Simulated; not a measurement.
# N6Sc2Al6, r2SCAN: a self-consistent calculation at fixed positions

Program: an electronic-structure code (development build), plane waves with its own PAW datasets. The cell is a known structure type with other elements put in, at an estimated volume. It was generated, and needn't be a real material.

## Input

Lengths are in Å, energies in eV and positions fractional. Keys for the starting density, mixing and convergence are left out.

```yaml
crystal:
  lattice:
    - [3.426074, 0.0, 0.0]
    - [-1.713037, 2.967072, 0.0]
    - [0.0, 0.0, 17.13139]
  atoms:
    - { symbol: "N", position: [0.3333, 0.6667, 0.25] }
    - { symbol: "N", position: [0.6666, 0.3333, 0.75] }
    - { symbol: "N", position: [0.3333, 0.6667, 0.5876] }
    - { symbol: "N", position: [0.6666, 0.3333, 0.0876] }
    - { symbol: "N", position: [0.3333, 0.6667, 0.9124] }
    - { symbol: "N", position: [0.6667, 0.3334, 0.4124] }
    - { symbol: Sc, position: [0.0, 0.0, 0.0] }
    - { symbol: Sc, position: [0.0, 0.0, 0.5] }
    - { symbol: Al, position: [0.3333, 0.6667, 0.1293] }
    - { symbol: Al, position: [0.6666, 0.3333, 0.6293] }
    - { symbol: Al, position: [0.3333, 0.6667, 0.3707] }
    - { symbol: Al, position: [0.6667, 0.3334, 0.8707] }
    - { symbol: Al, position: [0.3333, 0.6667, 0.75] }
    - { symbol: Al, position: [0.6666, 0.3333, 0.25] }
kpoints:
  mp_grid: { grid: [6, 6, 1], shift: [0.0, 0.0, 0.0] }
magnetization:
  spin_polarized: false
scf:
  occupations: { method: fermi_dirac, width: 0.0373 }
  lower_state_search: "off"
hamiltonian:
  pseudopotentials: { kind: paw }
  xc: r2scan
basis:
  ecutwfc: 500
```

## Result

- Free energy: -9841.1490 eV per cell, -702.9392 eV per atom (its zero depends on the PAW datasets)
- Energy extrapolated to zero smearing: -9841.1301 eV per cell
- Valence electrons: 70
- k-points at the start of the run: 20
- Spin: not polarised

Electrons near each atom are the smooth valence density's integral over a sphere (radii in Å: N 1.02, Sc 1.40, Al 1.40). The spheres may overlap, only waves up to 11 Å⁻¹ are summed, and the values aren't ionic charges.

| Atom | Electrons |
|---|---|
| N 1 | 5.06 |
| N 2 | 5.06 |
| N 3 | 4.83 |
| N 4 | 4.83 |
| N 5 | 4.83 |
| N 6 | 4.83 |
| Sc 7 | 9.63 |
| Sc 8 | 9.63 |
| Al 9 | 2.48 |
| Al 10 | 2.48 |
| Al 11 | 2.48 |
| Al 12 | 2.48 |
| Al 13 | 2.64 |
| Al 14 | 2.64 |

Long-wave Fourier components of the smooth valence density, as its integral over the cell times exp(-iG·r), in electrons:

| h k l | d, Å | Re | Im |
|---|---|---|---|
| 0 0 2 | 8.566 | 14.0 | 0.00 |
| 0 0 4 | 4.283 | 12.1 | 0.00 |
| 0 1 0 | 2.967 | 0.97 | 0.00 |
| 1 0 0 | 2.967 | 0.96 | 0.00 |
| 1 -1 0 | 2.967 | 0.96 | 0.00 |
| 0 1 1 | 2.924 | 0.05 | 0.00 |
| 0 1 -1 | 2.924 | -0.05 | 0.00 |
| 1 0 1 | 2.924 | -0.05 | 0.00 |
| 1 0 -1 | 2.924 | 0.05 | 0.00 |
| 1 -1 1 | 2.924 | 0.05 | 0.00 |
| 1 -1 -1 | 2.924 | -0.05 | 0.00 |
| 0 0 6 | 2.855 | -7.87 | 0.00 |
| 0 1 2 | 2.804 | 12.6 | 0.00 |
| 0 1 -2 | 2.804 | 12.6 | 0.00 |

This state isn't known to be the ground state.
